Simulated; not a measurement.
# K2Cd8P6, PBE: a self-consistent calculation at fixed positions

Program: an electronic-structure code (development build), plane waves with its own PAW datasets. The cell is a slab in vacuum. It was generated, and needn't be a real material.

## Input

Lengths are in Å, energies in eV and positions fractional. Keys for the starting density, mixing and convergence are left out.

```yaml
crystal:
  lattice:
    - [12.161859, 0.0, 0.0]
    - [-2.065116, 11.313197, 0.0]
    - [0.0, 0.0, 12.875082]
  atoms:
    - { symbol: K, position: [0.48506, 0.355004, 0.037535] }
    - { symbol: K, position: [0.495683, 0.01876, 0.141626] }
    - { symbol: Cd, position: [0.286827, 0.761301, 0.098864] }
    - { symbol: Cd, position: [0.253898, 0.391981, 0.210164] }
    - { symbol: Cd, position: [0.725466, 0.633371, 0.074017] }
    - { symbol: Cd, position: [0.729823, 0.278323, 0.205631] }
    - { symbol: Cd, position: [0.916119, 0.265467, 0.008617] }
    - { symbol: Cd, position: [0.905874, 0.886699, 0.118393] }
    - { symbol: Cd, position: [0.089837, 0.522124, 0.047292] }
    - { symbol: Cd, position: [0.08852, 0.125559, 0.188067] }
    - { symbol: P, position: [0.67635, 0.211137, 0.002151] }
    - { symbol: P, position: [0.681807, 0.830771, 0.117705] }
    - { symbol: P, position: [0.301099, 0.591116, 0.063779] }
    - { symbol: P, position: [0.302562, 0.195402, 0.176348] }
    - { symbol: P, position: [0.9801, 0.688421, 0.088863] }
    - { symbol: P, position: [0.006542, 0.3316, 0.216499] }
kpoints:
  mp_grid: { grid: [2, 2, 1], shift: [0.5, 0.5, 0.0] }
magnetization:
  spin_polarized: false
scf:
  occupations: { method: fermi_dirac }
  lower_state_search: "off"
hamiltonian:
  pseudopotentials: { kind: paw }
  xc: pbe
basis:
  ecutwfc: 420
```

## Result

- Free energy: -73634.0413 eV per cell, -4602.1276 eV per atom (its zero depends on the PAW datasets)
- Energy extrapolated to zero smearing: -73633.8019 eV per cell
- Valence electrons: 208
- k-points at the start of the run: 2
- Spin: not polarised

Electrons near each atom are the smooth valence density's integral over a sphere (radii in Å: K 1.40, Cd 1.40, P 1.39). The spheres may overlap, only waves up to 11 Å⁻¹ are summed, and the values aren't ionic charges.

| Atom | Electrons |
|---|---|
| K 1 | 7.82 |
| K 2 | 7.80 |
| Cd 3 | 18.94 |
| Cd 4 | 18.64 |
| Cd 5 | 18.62 |
| Cd 6 | 18.54 |
| Cd 7 | 18.52 |
| Cd 8 | 18.61 |
| Cd 9 | 18.66 |
| Cd 10 | 18.62 |
| P 11 | 4.04 |
| P 12 | 4.12 |
| P 13 | 4.77 |
| P 14 | 4.26 |
| P 15 | 4.12 |
| P 16 | 4.02 |

Long-wave Fourier components of the smooth valence density, as its integral over the cell times exp(-iG·r), in electrons:

| h k l | d, Å | Re | Im |
|---|---|---|---|
| 0 0 1 | 12.875 | 137 | -121 |
| 1 0 0 | 11.964 | 40.8 | -0.89 |
| 0 1 0 | 11.313 | -22.6 | -24.8 |
| 1 -1 0 | 9.074 | -4.68 | 23.5 |
| 1 0 1 | 8.764 | 18.5 | -13.1 |
| 1 0 -1 | 8.764 | 38.8 | 26.8 |
| 0 1 1 | 8.498 | -41.1 | 4.91 |
| 0 1 -1 | 8.498 | -0.01 | -0.24 |
| 1 1 0 | 7.569 | 5.58 | 2.31 |
| 1 -1 1 | 7.417 | -0.47 | 1.18 |
| 1 -1 -1 | 7.417 | -24.2 | 24.6 |
| 1 1 1 | 6.525 | 7.08 | 0.28 |
| 1 1 -1 | 6.525 | 0.36 | 3.24 |
| 0 0 2 | 6.438 | 15.2 | -119 |

This state isn't known to be the ground state.
